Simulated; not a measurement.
# W, B3LYP: a self-consistent calculation at fixed positions

Program: an electronic-structure code (development build), plane waves with its own PAW datasets. The system is an isolated atom, molecule or cluster in a periodic box.

## Input

Lengths are in Å, energies in eV and positions fractional. Keys for the starting density, mixing and convergence are left out.

```yaml
crystal:
  lattice:
    - [7.546638, 0.0, 0.0]
    - [0.0, 7.546638, 0.0]
    - [0.0, 0.0, 7.546638]
  atoms:
    - { symbol: W, position: [0.5, 0.5, 0.5], spin: 4.0 }
kpoints:
  mp_grid: { grid: [1, 1, 1], shift: [0, 0, 0] }
magnetization:
  spin_polarized: true
scf:
  occupations: { method: fermi_dirac }
hamiltonian:
  pseudopotentials: { kind: paw }
  xc: b3lyp
basis:
  ecutwfc: 420
```

## Result

- Free energy: -10389.9285 eV per cell, -10389.9285 eV per atom (its zero depends on the PAW datasets)
- Energy extrapolated to zero smearing: -10389.9283 eV per cell
- Valence electrons: 14
- k-points at the start of the run: 1
- Spin: collinear
- Total spin moment of the cell: about 6.0 μB

Electrons near each atom are the smooth valence density's integral over a sphere (radii in Å: W 1.40). The spheres may overlap, only waves up to 11 Å⁻¹ are summed, and the values aren't ionic charges. The spin moments are the program's own, from other spheres that don't overlap.

| Atom | Electrons | Spin moment, μB |
|---|---|---|
| W 1 | 12.06 | 5.96 |

Long-wave Fourier components of the smooth valence density, as its integral over the cell times exp(-iG·r), in electrons:

| h k l | d, Å | Re | Im |
|---|---|---|---|
| 0 0 1 | 7.547 | -12.4 | 0.00 |
| 0 1 0 | 7.547 | -12.4 | 0.00 |
| 1 0 0 | 7.547 | -12.4 | 0.00 |
| 0 1 1 | 5.336 | 11.1 | 0.00 |
| 0 1 -1 | 5.336 | 11.1 | 0.00 |
| 1 0 1 | 5.336 | 11.1 | 0.00 |
| 1 0 -1 | 5.336 | 11.1 | 0.00 |
| 1 1 0 | 5.336 | 11.1 | 0.00 |
| 1 -1 0 | 5.336 | 11.1 | 0.00 |
| 1 1 1 | 4.357 | -10.1 | 0.00 |
| 1 1 -1 | 4.357 | -10.1 | 0.00 |
| 1 -1 1 | 4.357 | -10.1 | 0.00 |
| 1 -1 -1 | 4.357 | -10.1 | 0.00 |
| 0 0 2 | 3.773 | 9.18 | 0.00 |

This state isn't known to be the ground state.
